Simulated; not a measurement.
# Cr3CePd2, LDA: a self-consistent calculation at fixed positions

Program: an electronic-structure code (development build), plane waves with its own PAW datasets. The cell is a known structure type with other elements put in, at an estimated volume. It was generated, and needn't be a real material.

## Input

Lengths are in Å, energies in eV and positions fractional. Keys for the starting density, mixing and convergence are left out.

```yaml
crystal:
  lattice:
    - [5.2908847, 0.0, 0.0]
    - [-2.64544235, 4.58204323, 0.0]
    - [0.0, 0.0, 4.08832697]
  atoms:
    - { symbol: Cr, position: [0.5, 0.0, 0.5], spin: 3, spin_axis: [0.0, 0.0, 1.0] }
    - { symbol: Cr, position: [0.5, 0.5, 0.5], spin: -3, spin_axis: [0.0, 0.0, 1.0] }
    - { symbol: Cr, position: [0.0, 0.5, 0.5], spin: 3, spin_axis: [0.0, 0.0, 1.0] }
    - { symbol: Ce, position: [0.0, 0.0, 0.0], spin: -1, spin_axis: [0.0, 0.0, 1.0] }
    - { symbol: Pd, position: [0.3333, 0.6667, 0.0], spin: 1, spin_axis: [0.0, 0.0, 1.0] }
    - { symbol: Pd, position: [0.6666, 0.3333, 0.0], spin: -1, spin_axis: [0.0, 0.0, 1.0] }
kpoints:
  mp_grid: { grid: [4, 4, 5], shift: [0.0, 0.0, 0.0] }
magnetization:
  noncollinear: true
  spin_orbit: false
scf:
  occupations: { method: fermi_dirac, width: 0.0576 }
hamiltonian:
  pseudopotentials: { kind: paw }
  xc: lda
basis:
  ecutwfc: 420
```

## Result

- Free energy: -30054.4768 eV per cell, -5009.0795 eV per atom (its zero depends on the PAW datasets)
- Energy extrapolated to zero smearing: -30054.4214 eV per cell
- Valence electrons: 90
- k-points at the start of the run: 30
- Spin: spinor wavefunctions
- Total spin moment of the cell: about (0.0, 0.0, 0.0) μB

Electrons near each atom are the smooth valence density's integral over a sphere (radii in Å: Cr 1.40, Ce 1.40, Pd 1.40). The spheres may overlap, only waves up to 11 Å⁻¹ are summed, and the values aren't ionic charges. The spin moments are the program's own, under a smooth weight round each atom that overlaps its neighbours', so an atom can show some of a neighbour's spin and they needn't add up to the total.

| Atom | Electrons | Spin moment (x, y, z), μB |
|---|---|---|
| Cr 1 | 13.55 | -1.86, 0.00, 1.08 |
| Cr 2 | 13.55 | 0.00, 0.00, -2.15 |
| Cr 3 | 13.55 | 1.86, 0.00, 1.07 |
| Ce 4 | 9.35 | 0.00, 0.00, 0.00 |
| Pd 5 | 17.64 | 0.00, 0.00, 0.00 |
| Pd 6 | 17.64 | 0.00, 0.00, 0.00 |

Long-wave Fourier components of the smooth valence density, as its integral over the cell times exp(-iG·r), in electrons:

| h k l | d, Å | Re | Im |
|---|---|---|---|
| 0 1 0 | 4.582 | -18.7 | 0.00 |
| 1 0 0 | 4.582 | -18.7 | 0.00 |
| 1 -1 0 | 4.582 | -18.7 | 0.00 |
| 0 0 1 | 4.088 | 1.81 | 0.00 |
| 0 1 1 | 3.051 | 2.40 | 0.00 |
| 0 1 -1 | 3.051 | 2.40 | 0.00 |
| 1 0 1 | 3.051 | 2.39 | 0.00 |
| 1 0 -1 | 3.051 | 2.39 | 0.00 |
| 1 -1 1 | 3.051 | 2.39 | 0.00 |
| 1 -1 -1 | 3.051 | 2.39 | 0.00 |
| 1 1 0 | 2.645 | 15.8 | 0.01 |
| 1 -2 0 | 2.645 | 15.8 | 0.01 |
| 2 -1 0 | 2.645 | 15.8 | 0.01 |
| 0 2 0 | 2.291 | 16.2 | 0.00 |

This state isn't known to be the ground state. An open f shell has many self-consistent states, and a run often ends in a higher one.
